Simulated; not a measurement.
# K2OsO2Cl4Sb2Tl4, r2SCAN: a self-consistent calculation at fixed positions

Program: an electronic-structure code (development build), plane waves with its own PAW datasets. The cell is a stack of two films. It was generated, and needn't be a real material.

## Input

Lengths are in Å, energies in eV and positions fractional. Keys for the starting density, mixing and convergence are left out.

```yaml
crystal:
  lattice:
    - [6.137146, 0.026428, -0.034165]
    - [-1.036163, 6.249645, 0.039841]
    - [-0.054952, 0.055492, 10.481092]
  atoms:
    - { symbol: K, position: [0.807827, 0.643435, 0.143615] }
    - { symbol: K, position: [0.317847, 0.105757, 0.144135] }
    - { symbol: Os, position: [0.814911, 0.119736, 0.379755] }
    - { symbol: O, position: [0.985229, 0.337544, 0.398496] }
    - { symbol: O, position: [0.596298, 0.933926, 0.403121] }
    - { symbol: Cl, position: [0.300954, 0.620757, 0.122556] }
    - { symbol: Cl, position: [0.031128, 0.876831, 0.391293] }
    - { symbol: Cl, position: [0.840494, 0.120922, 0.146096] }
    - { symbol: Cl, position: [0.552049, 0.380875, 0.406832] }
    - { symbol: Sb, position: [0.732905, 0.053332, 0.663205] }
    - { symbol: Sb, position: [0.922207, 0.857384, 0.871265] }
    - { symbol: Tl, position: [0.376481, 0.70969, 0.838086] }
    - { symbol: Tl, position: [0.881342, 0.59494, 0.624908] }
    - { symbol: Tl, position: [0.292961, 0.204523, 0.72233] }
    - { symbol: Tl, position: [0.768507, 0.344174, 0.913744] }
kpoints:
  mp_grid: { grid: [3, 3, 2], shift: [0.5, 0.0, 0.5] }
magnetization:
  spin_polarized: false
scf:
  occupations: { method: cold, width: 0.109 }
  lower_state_search: "off"
hamiltonian:
  pseudopotentials: { kind: paw }
  xc: r2scan
basis:
  ecutwfc: 500
```

## Result

- Free energy: -78790.9432 eV per cell, -5252.7295 eV per atom (its zero depends on the PAW datasets)
- Energy extrapolated to zero smearing: -78790.9435 eV per cell
- Valence electrons: 156
- k-points at the start of the run: 9
- Spin: not polarised

Electrons near each atom are the smooth valence density's integral over a sphere (radii in Å: K 1.40, Os 1.40, O 0.95, Cl 1.28, Sb 1.40, Tl 1.40). The spheres may overlap, only waves up to 11 Å⁻¹ are summed, and the values aren't ionic charges.

| Atom | Electrons |
|---|---|
| K 1 | 7.88 |
| K 2 | 7.83 |
| Os 3 | 16.73 |
| O 4 | 5.93 |
| O 5 | 5.84 |
| Cl 6 | 6.21 |
| Cl 7 | 6.39 |
| Cl 8 | 6.30 |
| Cl 9 | 6.22 |
| Sb 10 | 13.07 |
| Sb 11 | 13.13 |
| Tl 12 | 11.23 |
| Tl 13 | 11.22 |
| Tl 14 | 11.22 |
| Tl 15 | 11.26 |

Long-wave Fourier components of the smooth valence density, as its integral over the cell times exp(-iG·r), in electrons:

| h k l | d, Å | Re | Im |
|---|---|---|---|
| 0 0 1 | 10.480 | -3.54 | 11.5 |
| 0 1 0 | 6.254 | 18.7 | -7.32 |
| 1 0 0 | 6.059 | 15.9 | 35.2 |
| 0 1 1 | 5.396 | -18.2 | 12.2 |
| 0 1 -1 | 5.345 | -1.09 | 16.1 |
| 1 0 -1 | 5.266 | -4.87 | -12.0 |
| 0 0 2 | 5.240 | -12.7 | 15.1 |
| 1 0 1 | 5.225 | -1.73 | -15.3 |
| 1 -1 0 | 4.745 | -4.46 | 4.41 |
| 1 -1 -1 | 4.348 | -1.86 | -12.6 |
| 1 -1 1 | 4.298 | 11.0 | -6.73 |
| 1 1 0 | 4.042 | 10.2 | 13.6 |
| 0 1 2 | 4.038 | -9.35 | 8.22 |
| 0 1 -2 | 3.995 | -9.29 | -5.94 |

This state isn't known to be the ground state.
